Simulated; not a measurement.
# LuNaS2, a composed functional: a self-consistent calculation at fixed positions

Program: an electronic-structure code (development build), plane waves with its own PAW datasets. The cell is strained, with displaced atoms. It was generated, and needn't be a real material.

## Input

Lengths are in Å, energies in eV and positions fractional. Keys for the starting density, mixing and convergence are left out.

```yaml
crystal:
  lattice:
    - [3.807762, 0.04104, -0.042807]
    - [-1.868339, 3.319353, 0.006204]
    - [-0.096489, -2.256424, 6.572415]
  atoms:
    - { symbol: Lu, position: [0.500221, 0.010444, 0.50963] }
    - { symbol: Na, position: [0.034647, 0.013736, 0.986946] }
    - { symbol: S, position: [0.203375, 0.468014, 0.71679] }
    - { symbol: S, position: [0.785793, 0.541466, 0.276876] }
kpoints:
  mp_grid: { grid: [6, 6, 3], shift: [0.5, 0.0, 0.5] }
magnetization:
  spin_polarized: false
scf:
  occupations: { method: fermi_dirac, width: 0.0413 }
  lower_state_search: "off"
hamiltonian:
  pseudopotentials: { kind: paw }
  xc: { exchange: { slater: 0.78, b88: 0.22 }, correlation: pbesol }
basis:
  ecutwfc: 420
```

## Result

- Free energy: -17708.1943 eV per cell, -4427.0486 eV per atom (its zero depends on the PAW datasets)
- Energy extrapolated to zero smearing: -17708.1943 eV per cell
- Valence electrons: 46
- k-points at the start of the run: 54
- Spin: not polarised

Electrons near each atom are the smooth valence density's integral over a sphere (radii in Å: Lu 1.40, Na 1.40, S 1.32). The spheres may overlap, only waves up to 11 Å⁻¹ are summed, and the values aren't ionic charges.

| Atom | Electrons |
|---|---|
| Lu 1 | 23.02 |
| Na 2 | 8.32 |
| S 3 | 5.45 |
| S 4 | 5.35 |

Long-wave Fourier components of the smooth valence density, as its integral over the cell times exp(-iG·r), in electrons:

| h k l | d, Å | Re | Im |
|---|---|---|---|
| 0 0 1 | 6.561 | -16.3 | 1.96 |
| 0 1 -1 | 3.297 | -11.5 | -1.04 |
| 0 0 2 | 3.280 | 19.0 | -1.29 |
| 1 0 0 | 3.278 | -9.68 | -1.42 |
| 1 -1 0 | 3.240 | -11.2 | -2.05 |
| 1 0 -1 | 3.184 | 18.3 | -1.06 |
| 0 1 0 | 3.154 | 18.8 | -1.58 |
| 1 -1 1 | 3.096 | 18.8 | -0.73 |
| 0 1 -2 | 2.774 | 27.1 | -0.99 |
| 1 -1 -1 | 2.746 | 26.8 | 0.87 |
| 1 0 1 | 2.732 | 26.4 | -1.65 |
| 1 0 -2 | 2.576 | -9.22 | -4.17 |
| 0 1 1 | 2.535 | -7.57 | 1.89 |
| 1 -1 2 | 2.501 | -7.67 | 1.21 |

This state isn't known to be the ground state.
